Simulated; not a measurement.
# O2Cu2Cs2, r2SCAN: a self-consistent calculation at fixed positions

Program: an electronic-structure code (development build), plane waves with its own PAW datasets. The cell matches entry 1536958 of the Crystallography Open Database, at 0.962 times its volume per atom.

## Input

Lengths are in Å, energies in eV and positions fractional. Keys for the starting density, mixing and convergence are left out.

```yaml
crystal:
  lattice:
    - [2.9111585, 5.05245648, 0.0]
    - [2.9111585, -5.05245648, 0.0]
    - [0.0, 0.0, -5.01988546]
  atoms:
    - { symbol: O, position: [0.8739, 0.1261, 0.75] }
    - { symbol: O, position: [0.1261, 0.8739, 0.25] }
    - { symbol: Cu, position: [0.0, 0.0, 0.0] }
    - { symbol: Cu, position: [0.0, 0.0, 0.5] }
    - { symbol: Cs, position: [0.3285, 0.6715, 0.75] }
    - { symbol: Cs, position: [0.6715, 0.3285, 0.25] }
kpoints:
  mp_grid: { grid: [4, 4, 4], shift: [0.0, 0.0, 0.0] }
magnetization:
  spin_polarized: true
scf:
  occupations: { method: fermi_dirac }
hamiltonian:
  pseudopotentials: { kind: paw }
  xc: r2scan
basis:
  ecutwfc: 500
```

## Result

- Free energy: -25772.6207 eV per cell, -4295.4368 eV per atom (its zero depends on the PAW datasets)
- Energy extrapolated to zero smearing: -25772.6205 eV per cell
- Valence electrons: 68
- k-points at the start of the run: 21
- Spin: collinear, with every site's spin moment under 0.01 μB

Electrons near each atom are the smooth valence density's integral over a sphere (radii in Å: O 0.95, Cu 1.40, Cs 1.40). The spheres may overlap, only waves up to 11 Å⁻¹ are summed, and the values aren't ionic charges.

| Atom | Electrons |
|---|---|
| O 1 | 5.73 |
| O 2 | 5.73 |
| Cu 3 | 19.42 |
| Cu 4 | 19.42 |
| Cs 5 | 6.69 |
| Cs 6 | 6.69 |

Long-wave Fourier components of the smooth valence density, as its integral over the cell times exp(-iG·r), in electrons:

| h k l | d, Å | Re | Im |
|---|---|---|---|
| 1 -1 0 | 5.053 | 27.5 | 0.00 |
| 0 1 0 | 5.045 | 36.6 | 0.00 |
| 1 0 0 | 5.045 | 36.6 | 0.00 |
| 1 -1 1 | 3.561 | -16.8 | 0.00 |
| 1 -1 -1 | 3.561 | 16.8 | 0.00 |
| 0 1 1 | 3.558 | 0.03 | 0.00 |
| 0 1 -1 | 3.558 | -0.03 | 0.00 |
| 1 0 1 | 3.558 | -0.03 | 0.00 |
| 1 0 -1 | 3.558 | 0.03 | 0.00 |
| 1 -2 0 | 2.916 | 27.8 | 0.00 |
| 2 -1 0 | 2.916 | 27.8 | 0.00 |
| 1 1 0 | 2.911 | 43.0 | 0.00 |
| 2 -2 0 | 2.526 | 17.3 | 0.00 |
| 0 2 0 | 2.522 | 24.3 | 0.00 |

This state isn't known to be the ground state.
